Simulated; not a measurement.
# Sr2Ir2Hg2, a composed functional: a self-consistent calculation at fixed positions

Program: an electronic-structure code (development build), plane waves with its own PAW datasets. The cell is a known structure type with other elements put in, at an estimated volume. It was generated, and needn't be a real material.

## Input

Lengths are in Å, energies in eV and positions fractional. Keys for the starting density, mixing and convergence are left out.

```yaml
crystal:
  lattice:
    - [2.297497, 3.97938, 0.0]
    - [-2.297497, 3.97938, 0.0]
    - [0.0, 0.0, 8.31507]
  atoms:
    - { symbol: Sr, position: [0.3333, 0.3334, 0.25] }
    - { symbol: Sr, position: [0.6666, 0.6667, 0.75] }
    - { symbol: Ir, position: [0.0, 0.0, 0.0] }
    - { symbol: Ir, position: [0.0, 0.0, 0.5] }
    - { symbol: Hg, position: [0.3333, 0.3334, 0.75] }
    - { symbol: Hg, position: [0.6666, 0.6667, 0.25] }
kpoints:
  mp_grid: { grid: [5, 5, 2], shift: [0.0, 0.0, 0.0] }
magnetization:
  spin_polarized: false
scf:
  occupations: { method: methfessel_paxton, width: 0.0199 }
  lower_state_search: "off"
hamiltonian:
  pseudopotentials: { kind: paw }
  xc: { exchange: r2scan, correlation: pbe }
basis:
  ecutwfc: 500
```

## Result

- Free energy: -58648.1743 eV per cell, -9774.6957 eV per atom (its zero depends on the PAW datasets)
- Energy extrapolated to zero smearing: -58648.1745 eV per cell
- Valence electrons: 94
- k-points at the start of the run: 18
- Spin: not polarised

Electrons near each atom are the smooth valence density's integral over a sphere (radii in Å: Sr 1.40, Ir 1.40, Hg 1.40). The spheres may overlap, only waves up to 11 Å⁻¹ are summed, and the values aren't ionic charges.

| Atom | Electrons |
|---|---|
| Sr 1 | 8.28 |
| Sr 2 | 8.28 |
| Ir 3 | 15.64 |
| Ir 4 | 15.64 |
| Hg 5 | 18.72 |
| Hg 6 | 18.72 |

Long-wave Fourier components of the smooth valence density, as its integral over the cell times exp(-iG·r), in electrons:

| h k l | d, Å | Re | Im |
|---|---|---|---|
| 0 0 2 | 4.157 | -17.8 | 0.00 |
| 1 0 0 | 3.979 | 3.79 | -0.01 |
| 0 1 0 | 3.979 | 3.79 | 0.01 |
| 1 1 0 | 3.979 | 3.80 | 0.00 |
| 1 0 1 | 3.590 | 15.0 | 0.00 |
| 1 0 -1 | 3.590 | -15.0 | 0.00 |
| 0 1 1 | 3.590 | 15.0 | 0.00 |
| 0 1 -1 | 3.590 | -15.0 | 0.00 |
| 1 1 1 | 3.590 | -15.0 | 0.00 |
| 1 1 -1 | 3.590 | 15.0 | 0.00 |
| 0 1 2 | 2.875 | 35.5 | -0.01 |
| 0 1 -2 | 2.875 | 35.5 | -0.01 |
| 1 0 2 | 2.875 | 35.5 | 0.01 |
| 1 0 -2 | 2.875 | 35.5 | 0.01 |

This state isn't known to be the ground state.
